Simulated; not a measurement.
# Ti2Ta2N2, PBE0: a self-consistent calculation at fixed positions

Program: an electronic-structure code (development build), plane waves with its own PAW datasets. The cell is a known structure type with other elements put in, at an estimated volume. It was generated, and needn't be a real material.

## Input

Lengths are in Å, energies in eV and positions fractional. Keys for the starting density, mixing and convergence are left out.

```yaml
crystal:
  lattice:
    - [3.054585, 0.0, 0.0]
    - [0.0, 3.054585, 0.0]
    - [0.0, 0.0, 7.733126]
  atoms:
    - { symbol: Ti, position: [0.0, 0.5, 0.9], spin: 1.0 }
    - { symbol: Ti, position: [0.5, 0.0, 0.1], spin: 1.0 }
    - { symbol: Ta, position: [0.0, 0.5, 0.335] }
    - { symbol: Ta, position: [0.5, 0.0, 0.665] }
    - { symbol: "N", position: [0.0, 0.5, 0.617] }
    - { symbol: "N", position: [0.5, 0.0, 0.383] }
kpoints:
  mp_grid: { grid: [6, 6, 3], shift: [0, 0, 0] }
magnetization:
  spin_polarized: true
scf:
  occupations: { method: fermi_dirac }
hamiltonian:
  pseudopotentials: { kind: paw }
  xc: pbe0
basis:
  ecutwfc: 420
```

## Result

- Free energy: -25631.8493 eV per cell, -4271.9749 eV per atom (its zero depends on the PAW datasets)
- Energy extrapolated to zero smearing: -25631.8378 eV per cell
- Valence electrons: 60
- k-points at the start of the run: 20
- Spin: collinear
- Total spin moment of the cell: about 2.0 μB

Electrons near each atom are the smooth valence density's integral over a sphere (radii in Å: Ti 1.40, Ta 1.40, N 1.02). The spheres may overlap, only waves up to 11 Å⁻¹ are summed, and the values aren't ionic charges. The spin moments are the program's own, from other spheres that don't overlap.

| Atom | Electrons | Spin moment, μB |
|---|---|---|
| Ti 1 | 11.31 | 0.53 |
| Ti 2 | 11.31 | 0.53 |
| Ta 3 | 11.53 | 0.04 |
| Ta 4 | 11.53 | 0.04 |
| N 5 | 5.15 | 0.00 |
| N 6 | 5.15 | 0.00 |

Long-wave Fourier components of the smooth valence density, as its integral over the cell times exp(-iG·r), in electrons:

| h k l | d, Å | Re | Im |
|---|---|---|---|
| 0 0 1 | 7.733 | -0.86 | 0.00 |
| 0 0 2 | 3.867 | -1.99 | 0.00 |
| 0 1 1 | 2.841 | 0.00 | -1.97 |
| 0 1 -1 | 2.841 | 0.00 | 1.97 |
| 1 0 1 | 2.841 | 0.00 | 1.97 |
| 1 0 -1 | 2.841 | 0.00 | -1.97 |
| 0 0 3 | 2.578 | 9.82 | 0.00 |
| 0 1 2 | 2.397 | 0.00 | -14.0 |
| 0 1 -2 | 2.397 | 0.00 | 14.0 |
| 1 0 2 | 2.397 | 0.00 | 14.0 |
| 1 0 -2 | 2.397 | 0.00 | -14.0 |
| 1 1 0 | 2.160 | -23.2 | 0.00 |
| 1 -1 0 | 2.160 | -23.2 | 0.00 |
| 1 1 1 | 2.080 | -0.91 | 0.00 |

This state isn't known to be the ground state. A hybrid can settle in a wrong state on a partly filled d or f shell, so these values are doubtful.
